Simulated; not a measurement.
# Ag2S4Fe2, HSE06: a self-consistent calculation at fixed positions

Program: an electronic-structure code (development build), plane waves with its own PAW datasets. The cell matches entry 1509337 of the Crystallography Open Database, at 1.039 times its volume per atom.

## Input

Lengths are in Å, energies in eV and positions fractional. Keys for the starting density, mixing and convergence are left out.

```yaml
crystal:
  lattice:
    - [0.0, 5.732467, 0.0]
    - [5.732467, 0.0, 0.0]
    - [2.866233, 2.866233, -5.215937]
  atoms:
    - { symbol: Ag, position: [0.0, 0.0, 0.0] }
    - { symbol: Ag, position: [0.75, 0.25, 0.5] }
    - { symbol: S, position: [0.375, 0.415, 0.75] }
    - { symbol: S, position: [0.585, 0.125, 0.25] }
    - { symbol: S, position: [0.875, 0.835, 0.75] }
    - { symbol: S, position: [0.165, 0.625, 0.25] }
    - { symbol: Fe, position: [0.5, 0.5, 0.0] }
    - { symbol: Fe, position: [0.25, 0.75, 0.5] }
kpoints:
  mp_grid: { grid: [2, 2, 2], shift: [0, 0, 0] }
magnetization:
  spin_polarized: false
scf:
  occupations: { method: fermi_dirac }
hamiltonian:
  pseudopotentials: { kind: paw }
  xc: hse06
basis:
  ecutwfc: 420
```

## Result

The hybrid ran on the mesh above. Its free energy and density were then corrected to a 4×4×4 mesh, by adding the change that a PBE run showed between the two meshes.

- Free energy: -27753.8768 eV per cell, -3469.2346 eV per atom (its zero depends on the PAW datasets)
- Valence electrons: 94
- k-points at the start of the run: 4
- Spin: not polarised

Electrons near each atom are the smooth valence density's integral over a sphere (radii in Å: Ag 1.40, S 1.32, Fe 1.40). The spheres may overlap, only waves up to 11 Å⁻¹ are summed, and the values aren't ionic charges.

| Atom | Electrons |
|---|---|
| Ag 1 | 18.04 |
| Ag 2 | 18.04 |
| S 3 | 5.38 |
| S 4 | 5.38 |
| S 5 | 5.38 |
| S 6 | 5.38 |
| Fe 7 | 15.68 |
| Fe 8 | 15.68 |

Long-wave Fourier components of the smooth valence density, as its integral over the cell times exp(-iG·r), in electrons:

| h k l | d, Å | Re | Im |
|---|---|---|---|
| 0 1 0 | 5.024 | 0.72 | -0.72 |
| 0 1 1 | 5.024 | 0.72 | 0.72 |
| 1 0 0 | 5.024 | 0.72 | 0.72 |
| 1 0 1 | 5.024 | 0.72 | -0.72 |
| 1 1 0 | 3.201 | 49.9 | 11.2 |
| 1 1 2 | 3.201 | 49.9 | -11.2 |
| 1 -1 1 | 3.201 | 49.9 | 11.2 |
| 1 -1 -1 | 3.201 | 49.9 | -11.2 |
| 0 1 2 | 2.973 | 2.25 | -2.25 |
| 0 1 -1 | 2.973 | 2.25 | 2.25 |
| 1 0 2 | 2.973 | 2.25 | 2.25 |
| 1 0 -1 | 2.973 | 2.25 | -2.25 |
| 0 2 1 | 2.866 | 37.7 | 0.00 |
| 2 0 1 | 2.866 | 37.7 | 0.00 |

This state isn't known to be the ground state.
